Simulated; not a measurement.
# Pd2Si2La, a composed functional: a self-consistent calculation at fixed positions

Program: an electronic-structure code (development build), plane waves with its own PAW datasets. The cell is a known structure type with other elements put in, then strained and with its atoms displaced. It was generated, and needn't be a real material.

## Input

Lengths are in Å, energies in eV and positions fractional. Keys for the starting density, mixing and convergence are left out.

```yaml
crystal:
  lattice:
    - [-0.004271, 4.16542, -0.04198]
    - [4.186043, -0.004271, -0.04941]
    - [2.152088, 2.132574, -5.259563]
  atoms:
    - { symbol: Pd, position: [0.746212, 0.175705, 0.532808] }
    - { symbol: Pd, position: [0.286681, 0.712692, 0.490611] }
    - { symbol: Si, position: [0.384122, 0.377418, 0.24787] }
    - { symbol: Si, position: [0.614093, 0.624253, 0.726609] }
    - { symbol: La, position: [0.013533, 0.998875, 0.018574] }
kpoints:
  mp_grid: { grid: [5, 5, 4], shift: [0.0, 0.5, 0.5] }
magnetization:
  spin_polarized: false
scf:
  occupations: { method: gaussian, width: 0.0124 }
  lower_state_search: "off"
hamiltonian:
  pseudopotentials: { kind: paw }
  xc: { exchange: rpbe, correlation: pbe }
basis:
  ecutwfc: 420
```

## Result

- Free energy: -21502.1939 eV per cell, -4300.4388 eV per atom (its zero depends on the PAW datasets)
- Energy extrapolated to zero smearing: -21502.1938 eV per cell
- Valence electrons: 55
- k-points at the start of the run: 50
- Spin: not polarised

Electrons near each atom are the smooth valence density's integral over a sphere (radii in Å: Pd 1.40, Si 1.40, La 1.40). The spheres may overlap, only waves up to 11 Å⁻¹ are summed, and the values aren't ionic charges.

| Atom | Electrons |
|---|---|
| Pd 1 | 17.64 |
| Pd 2 | 17.63 |
| Si 3 | 3.54 |
| Si 4 | 3.96 |
| La 5 | 8.23 |

Long-wave Fourier components of the smooth valence density, as the integral over the cell of the density times exp(-iG·r), in electrons:

| h k l | d, Å | Re | Im |
|---|---|---|---|
| 0 0 1 | 5.212 | -23.3 | 1.34 |
| 0 1 1 | 3.916 | 3.74 | -0.71 |
| 1 0 1 | 3.895 | 3.23 | -1.35 |
| 0 1 0 | 3.853 | 6.07 | 1.14 |
| 1 0 0 | 3.841 | -0.58 | -0.16 |
| 1 -1 0 | 2.956 | -14.8 | 9.86 |
| 1 1 1 | 2.949 | -16.8 | -4.55 |
| 0 1 2 | 2.705 | 1.28 | -1.21 |
| 1 0 2 | 2.695 | 7.14 | -1.53 |
| 0 1 -1 | 2.643 | -0.61 | -1.87 |
| 1 0 -1 | 2.642 | 9.43 | -0.13 |
| 0 0 2 | 2.606 | 21.2 | -3.87 |
| 1 1 2 | 2.601 | 22.9 | 1.12 |
| 1 -1 -1 | 2.574 | 21.5 | -7.45 |

This state isn't known to be the ground state.
